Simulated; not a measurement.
# Sb2Cl11Rb4, r2SCAN: a self-consistent calculation at fixed positions

Program: an electronic-structure code (development build), plane waves with its own PAW datasets. The cell is a crystal's, with a point defect. It was generated, and needn't be a real material.

## Input

Lengths are in Å, energies in eV and positions fractional. Keys for the starting density, mixing and convergence are left out.

```yaml
crystal:
  lattice:
    - [-5.018453, 10.033815, 4.87663]
    - [5.111958, -0.068953, 5.108041]
    - [5.05637, 5.042548, -0.013365]
  atoms:
    - { symbol: Sb, position: [0.002836, 0.000261, 0.002361] }
    - { symbol: Sb, position: [0.494163, 0.502911, 0.009386] }
    - { symbol: Cl, position: [0.387411, 0.619599, 0.251761] }
    - { symbol: Cl, position: [0.122503, 0.865959, 0.239682] }
    - { symbol: Cl, position: [0.625434, 0.36293, 0.239381] }
    - { symbol: Cl, position: [0.115741, 0.875995, 0.729047] }
    - { symbol: Cl, position: [0.630516, 0.397232, 0.751168] }
    - { symbol: Cl, position: [0.387174, 0.618654, 0.760567] }
    - { symbol: Cl, position: [0.87416, 0.133826, 0.762841] }
    - { symbol: Cl, position: [0.127415, 0.370925, 0.731372] }
    - { symbol: Cl, position: [0.625648, 0.852383, 0.750165] }
    - { symbol: Cl, position: [0.386851, 0.155866, 0.231609] }
    - { symbol: Cl, position: [0.886439, 0.628513, 0.231682] }
    - { symbol: Rb, position: [0.122918, 0.376667, 0.264392] }
    - { symbol: Rb, position: [0.618379, 0.873224, 0.263279] }
    - { symbol: Rb, position: [0.370557, 0.125162, 0.775781] }
    - { symbol: Rb, position: [0.879332, 0.622946, 0.76503] }
kpoints:
  mp_grid: { grid: [2, 3, 3], shift: [0.0, 0.5, 0.0] }
magnetization:
  spin_polarized: false
scf:
  occupations: { method: fermi_dirac }
  lower_state_search: "off"
hamiltonian:
  pseudopotentials: { kind: paw }
  xc: r2scan
total_charge: -1
basis:
  ecutwfc: 500
```

## Result

- Free energy: -38050.0447 eV per cell, -2238.2379 eV per atom (its zero depends on the PAW datasets)
- Energy extrapolated to zero smearing: -38049.9900 eV per cell
- Valence electrons: 144
- k-points at the start of the run: 10
- Spin: not polarised

Electrons near each atom are the smooth valence density's integral over a sphere (radii in Å: Sb 1.40, Cl 1.28, Rb 1.40). The spheres may overlap, only waves up to 11 Å⁻¹ are summed, and the values aren't ionic charges.

| Atom | Electrons |
|---|---|
| Sb 1 | 13.06 |
| Sb 2 | 13.39 |
| Cl 3 | 6.32 |
| Cl 4 | 6.29 |
| Cl 5 | 6.28 |
| Cl 6 | 6.21 |
| Cl 7 | 6.27 |
| Cl 8 | 6.34 |
| Cl 9 | 6.26 |
| Cl 10 | 6.26 |
| Cl 11 | 6.30 |
| Cl 12 | 6.36 |
| Cl 13 | 6.27 |
| Rb 14 | 7.45 |
| Rb 15 | 7.45 |
| Rb 16 | 7.44 |
| Rb 17 | 7.45 |

Long-wave Fourier components of the smooth valence density, as its integral over the cell times exp(-iG·r), in electrons:

| h k l | d, Å | Re | Im |
|---|---|---|---|
| 1 0 0 | 11.502 | -4.99 | -4.64 |
| 0 1 0 | 6.174 | -6.87 | 4.24 |
| 0 1 1 | 6.118 | 3.22 | 3.80 |
| 1 0 1 | 6.117 | -5.91 | 5.68 |
| 1 -1 0 | 5.929 | 27.4 | -5.55 |
| 0 0 1 | 5.843 | 27.0 | 5.04 |
| 1 1 1 | 5.822 | 29.1 | 4.94 |
| 2 0 0 | 5.751 | 29.2 | -5.79 |
| 1 -1 -1 | 5.060 | 25.8 | -4.87 |
| 1 1 0 | 5.055 | 14.8 | 0.12 |
| 2 0 1 | 5.046 | 14.6 | 2.49 |
| 2 -1 0 | 4.674 | 1.17 | -8.01 |
| 1 0 -1 | 4.614 | 2.95 | -4.63 |
| 2 1 1 | 4.593 | -5.69 | 4.18 |

This state isn't known to be the ground state.
